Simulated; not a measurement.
# Ba2Cd2Sb2F2, PBE with spin-orbit coupling: a self-consistent calculation at fixed positions

Program: an electronic-structure code (development build), plane waves with its own PAW datasets. The cell is a known structure type with other elements put in, at an estimated volume, with no exact symmetry. It was generated, and needn't be a real material.

## Input

Lengths are in Å, energies in eV and positions fractional. Keys for the starting density, mixing and convergence are left out.

```yaml
crystal:
  lattice:
    - [4.67738069, 0.05333716, 0.03198596]
    - [0.05333716, 4.65766768, -0.02692103]
    - [0.06803503, -0.05726183, 10.0447177]
  atoms:
    - { symbol: Ba, position: [0.269961, 0.257065, 0.374034] }
    - { symbol: Ba, position: [0.756517, 0.762631, 0.620875] }
    - { symbol: Cd, position: [0.283114, 0.760693, 0.99421] }
    - { symbol: Cd, position: [0.76134, 0.243777, 0.995199] }
    - { symbol: Sb, position: [0.191782, 0.231427, 0.826411] }
    - { symbol: Sb, position: [0.782748, 0.731195, 0.171055] }
    - { symbol: F, position: [0.233842, 0.709212, 0.514295] }
    - { symbol: F, position: [0.759873, 0.191624, 0.494303] }
kpoints:
  mp_grid: { grid: [4, 4, 2], shift: [0.0, 0.5, 0.0] }
magnetization:
  noncollinear: true
  spin_orbit: true
scf:
  occupations: { method: fermi_dirac }
hamiltonian:
  pseudopotentials: { kind: paw_fr }
  xc: pbe
basis:
  ecutwfc: 420
```

## Result

- Free energy: -43021.6810 eV per cell, -5377.7101 eV per atom (its zero depends on the PAW datasets)
- Energy extrapolated to zero smearing: -43021.6805 eV per cell
- Valence electrons: 104
- k-points at the start of the run: 16
- Spin: spinor wavefunctions, with every site's spin moment under 0.01 μB

Electrons near each atom are the smooth valence density's integral over a sphere (radii in Å: Ba 1.40, Cd 1.40, Sb 1.40, F 0.96). The spheres may overlap, only waves up to 11 Å⁻¹ are summed, and the values aren't ionic charges.

| Atom | Electrons |
|---|---|
| Ba 1 | 7.34 |
| Ba 2 | 7.38 |
| Cd 3 | 18.72 |
| Cd 4 | 18.78 |
| Sb 5 | 13.22 |
| Sb 6 | 13.16 |
| F 7 | 6.71 |
| F 8 | 6.72 |

Long-wave Fourier components of the smooth valence density, as its integral over the cell times exp(-iG·r), in electrons:

| h k l | d, Å | Re | Im |
|---|---|---|---|
| 0 0 1 | 10.043 | 25.4 | 1.56 |
| 0 0 2 | 5.022 | 33.3 | 1.34 |
| 1 0 0 | 4.676 | 4.96 | 0.93 |
| 0 1 0 | 4.657 | 2.65 | 0.20 |
| 1 0 1 | 4.262 | 12.5 | 2.67 |
| 0 1 -1 | 4.244 | -10.4 | -2.87 |
| 1 0 -1 | 4.217 | -12.3 | -1.68 |
| 0 1 1 | 4.206 | 12.1 | 2.45 |
| 1 0 2 | 3.446 | 18.8 | 0.90 |
| 0 1 -2 | 3.435 | -23.8 | -1.29 |
| 1 0 -2 | 3.399 | -26.7 | 0.40 |
| 0 1 2 | 3.395 | 27.9 | 2.52 |
| 0 0 3 | 3.348 | 3.62 | 3.63 |
| 1 1 0 | 3.338 | 12.9 | -3.07 |

This state isn't known to be the ground state.
